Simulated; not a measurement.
# Sb2Ni2Mn2, r2SCAN +U: a self-consistent calculation at fixed positions

Program: an electronic-structure code (development build), plane waves with its own PAW datasets. The cell matches entry 1537971 of the Crystallography Open Database, at 1.048 times its volume per atom.

## Input

Lengths are in Å, energies in eV and positions fractional. Keys for the starting density, mixing and convergence are left out.

```yaml
crystal:
  lattice:
    - [3.00643238, 6.01286475, 3.00643238]
    - [3.00643238, 0.0, 3.00643238]
    - [-3.00643238, 0.0, 3.00643238]
  symmetry: { detect: false, time_reversal: true }
  atoms:
    - { symbol: Sb, position: [0.0, 0.0, 0.0] }
    - { symbol: Sb, position: [0.5, 0.0, 0.5] }
    - { symbol: Ni, position: [0.0, 0.5, 0.5], spin: 2.0 }
    - { symbol: Ni, position: [0.5, 0.5, 0.0], spin: 2.0 }
    - { symbol: Mn, position: [0.25, 0.25, 0.0], spin: 4.5 }
    - { symbol: Mn, position: [0.75, 0.25, 0.5], spin: 4.5 }
kpoints:
  mp_grid: { grid: [3, 5, 4], shift: [0.0, 0.0, 0.5] }
magnetization:
  spin_polarized: true
scf:
  occupations: { method: gaussian, width: 0.0136 }
  lower_state_search: standard
hamiltonian:
  pseudopotentials: { kind: paw }
  xc: r2scan
  hubbard:
    projectors: all-electron-ortho-atomic
    sites: [{ species: Ni, l: d, u_eff: 1.42 }]
basis:
  ecutwfc: 500
```

## Result

- Free energy: -32495.1299 eV per cell, -5415.8550 eV per atom (its zero depends on the PAW datasets)
- Energy extrapolated to zero smearing: -32495.1299 eV per cell
- Valence electrons: 96
- k-points at the start of the run: 30
- Spin: collinear
- Total spin moment of the cell: about 9.2 μB

Electrons near each atom are the smooth valence density's integral over a sphere (radii in Å: Sb 1.40, Ni 1.38, Mn 1.40). The spheres may overlap, only waves up to 11 Å⁻¹ are summed, and the values aren't ionic charges. The spin moments are the program's own, from other spheres that don't overlap.

| Atom | Electrons | Spin moment, μB |
|---|---|---|
| Sb 1 | 13.29 | -0.06 |
| Sb 2 | 13.29 | -0.06 |
| Ni 3 | 17.45 | 0.94 |
| Ni 4 | 17.45 | 0.94 |
| Mn 5 | 14.59 | 3.61 |
| Mn 6 | 14.59 | 3.61 |

Long-wave Fourier components of the smooth valence density, as its integral over the cell times exp(-iG·r), in electrons:

| h k l | d, Å | Re | Im |
|---|---|---|---|
| 0 1 0 | 3.471 | -9.15 | -22.5 |
| 1 0 1 | 3.471 | -9.15 | -22.5 |
| 1 0 -1 | 3.471 | -9.15 | -22.5 |
| 2 1 0 | 3.471 | -9.15 | 22.4 |
| 1 1 1 | 3.006 | 24.2 | 0.00 |
| 1 1 -1 | 3.006 | 24.2 | 0.00 |
| 2 0 0 | 3.006 | 24.3 | 0.00 |
| 0 0 2 | 2.126 | 50.5 | 0.00 |
| 2 2 0 | 2.126 | 50.5 | 0.00 |
| 3 1 1 | 2.126 | 50.5 | 0.00 |
| 3 1 -1 | 2.126 | 50.5 | 0.00 |
| 1 -1 1 | 2.126 | 50.6 | 0.00 |
| 1 -1 -1 | 2.126 | 50.6 | 0.00 |
| 0 1 -2 | 1.813 | -8.91 | -13.4 |

This state isn't known to be the ground state.
